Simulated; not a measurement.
# CsCdBr3, a composed functional: a self-consistent calculation at fixed positions

Program: an electronic-structure code (development build), plane waves with its own PAW datasets. The cell is strained, with displaced atoms. It was generated, and needn't be a real material.

## Input

Lengths are in Å, energies in eV and positions fractional. Keys for the starting density, mixing and convergence are left out.

```yaml
crystal:
  lattice:
    - [5.411555, -0.063132, -0.134305]
    - [-0.063132, 5.523865, -0.031124]
    - [-0.134305, -0.031124, 5.605529]
  atoms:
    - { symbol: Cs, position: [0.983406, 0.004829, 0.97641] }
    - { symbol: Cd, position: [0.487493, 0.490715, 0.464687] }
    - { symbol: Br, position: [0.984746, 0.500488, 0.52039] }
    - { symbol: Br, position: [0.510553, 0.998213, 0.474399] }
    - { symbol: Br, position: [0.514479, 0.535538, 0.995968] }
kpoints:
  mp_grid: { grid: [2, 2, 2], shift: [0, 0, 0] }
magnetization:
  spin_polarized: false
scf:
  occupations: { method: fermi_dirac, width: 0.0321 }
hamiltonian:
  pseudopotentials: { kind: paw }
  xc:
    exchange: pbe
    correlation: pbe
    exx: { coeff: 0.156, omega: 0.154 }
basis:
  ecutwfc: 420
```

## Result

The hybrid ran on the mesh above. Its free energy and density were then corrected to a 4×3×3 mesh, by adding the change that a PBE run showed between the two meshes.

- Free energy: -22290.0618 eV per cell, -4458.0124 eV per atom (its zero depends on the PAW datasets)
- Valence electrons: 50
- k-points at the start of the run: 8
- Spin: not polarised

Electrons near each atom are the smooth valence density's integral over a sphere (radii in Å: Cs 1.40, Cd 1.40, Br 1.40). The spheres may overlap, only waves up to 11 Å⁻¹ are summed, and the values aren't ionic charges.

| Atom | Electrons |
|---|---|
| Cs 1 | 6.68 |
| Cd 2 | 18.57 |
| Br 3 | 6.13 |
| Br 4 | 6.12 |
| Br 5 | 6.11 |

Long-wave Fourier components of the smooth valence density, as its integral over the cell times exp(-iG·r), in electrons:

| h k l | d, Å | Re | Im |
|---|---|---|---|
| 0 0 1 | 5.600 | -16.1 | -2.95 |
| 0 1 0 | 5.522 | -16.4 | 0.09 |
| 1 0 0 | 5.406 | -16.5 | 0.66 |
| 1 0 -1 | 3.988 | 15.7 | -3.87 |
| 0 1 -1 | 3.956 | 15.6 | -1.13 |
| 1 -1 0 | 3.909 | 15.6 | 1.38 |
| 0 1 1 | 3.909 | 15.2 | 4.39 |
| 1 1 0 | 3.818 | 15.2 | 1.00 |
| 1 0 1 | 3.798 | 14.7 | 6.42 |
| 1 -1 -1 | 3.247 | -0.59 | 3.12 |
| 1 1 -1 | 3.220 | -1.10 | -0.12 |
| 1 -1 1 | 3.166 | -0.83 | -1.75 |
| 1 1 1 | 3.094 | -0.75 | -4.79 |
| 0 0 2 | 2.800 | 21.3 | 6.54 |

This state isn't known to be the ground state.
